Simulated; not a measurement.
# SiMo6, a composed functional: a self-consistent calculation at fixed positions

Program: an electronic-structure code (development build), plane waves with its own PAW datasets. The cell is a crystal's, with a point defect. It was generated, and needn't be a real material.

## Input

Lengths are in Å, energies in eV and positions fractional. Keys for the starting density, mixing and convergence are left out.

```yaml
crystal:
  lattice:
    - [4.800902, -0.054186, 0.073142]
    - [-0.054186, 4.769271, 0.034319]
    - [0.073142, 0.034319, 4.775327]
  atoms:
    - { symbol: Si, position: [0.504634, 0.494417, 0.50258] }
    - { symbol: Mo, position: [0.257139, 0.997849, 0.487588] }
    - { symbol: Mo, position: [0.495903, 0.752684, 0.997538] }
    - { symbol: Mo, position: [0.747752, 0.007817, 0.509831] }
    - { symbol: Mo, position: [0.500302, 0.25635, 0.000984] }
    - { symbol: Mo, position: [0.993575, 0.501263, 0.751495] }
    - { symbol: Mo, position: [0.988635, 0.499673, 0.251526] }
kpoints:
  mp_grid: { grid: [4, 4, 4], shift: [0.5, 0.0, 0.5] }
magnetization:
  spin_polarized: false
scf:
  occupations: { method: gaussian, width: 0.036 }
  lower_state_search: "off"
hamiltonian:
  pseudopotentials: { kind: paw }
  xc: { exchange: r2scan, correlation: pbe }
basis:
  ecutwfc: 500
```

## Result

- Free energy: -30438.8562 eV per cell, -4348.4080 eV per atom (its zero depends on the PAW datasets)
- Energy extrapolated to zero smearing: -30438.8541 eV per cell
- Valence electrons: 88
- k-points at the start of the run: 32
- Spin: not polarised

Electrons near each atom are the smooth valence density's integral over a sphere (radii in Å: Si 1.40, Mo 1.40). The spheres may overlap, only waves up to 11 Å⁻¹ are summed, and the values aren't ionic charges.

| Atom | Electrons |
|---|---|
| Si 1 | 4.04 |
| Mo 2 | 13.05 |
| Mo 3 | 13.06 |
| Mo 4 | 13.07 |
| Mo 5 | 13.09 |
| Mo 6 | 13.06 |
| Mo 7 | 13.06 |

Long-wave Fourier components of the smooth valence density, as its integral over the cell times exp(-iG·r), in electrons:

| h k l | d, Å | Re | Im |
|---|---|---|---|
| 1 0 0 | 4.798 | -3.05 | 1.06 |
| 0 0 1 | 4.773 | -2.31 | -0.03 |
| 0 1 0 | 4.768 | -2.62 | -0.41 |
| 1 0 1 | 3.437 | -16.4 | -0.35 |
| 1 -1 0 | 3.422 | -17.1 | -1.16 |
| 0 1 1 | 3.399 | -16.3 | 0.21 |
| 0 1 -1 | 3.349 | -15.6 | 0.53 |
| 1 1 0 | 3.344 | -15.2 | -0.92 |
| 1 0 -1 | 3.333 | -14.2 | -0.20 |
| 1 -1 1 | 2.796 | -1.18 | 0.07 |
| 1 1 1 | 2.781 | -1.49 | 0.03 |
| 1 -1 -1 | 2.766 | 1.45 | 0.06 |
| 1 1 -1 | 2.699 | 0.84 | -0.04 |
| 2 0 0 | 2.399 | 12.2 | 1.93 |

This state isn't known to be the ground state.
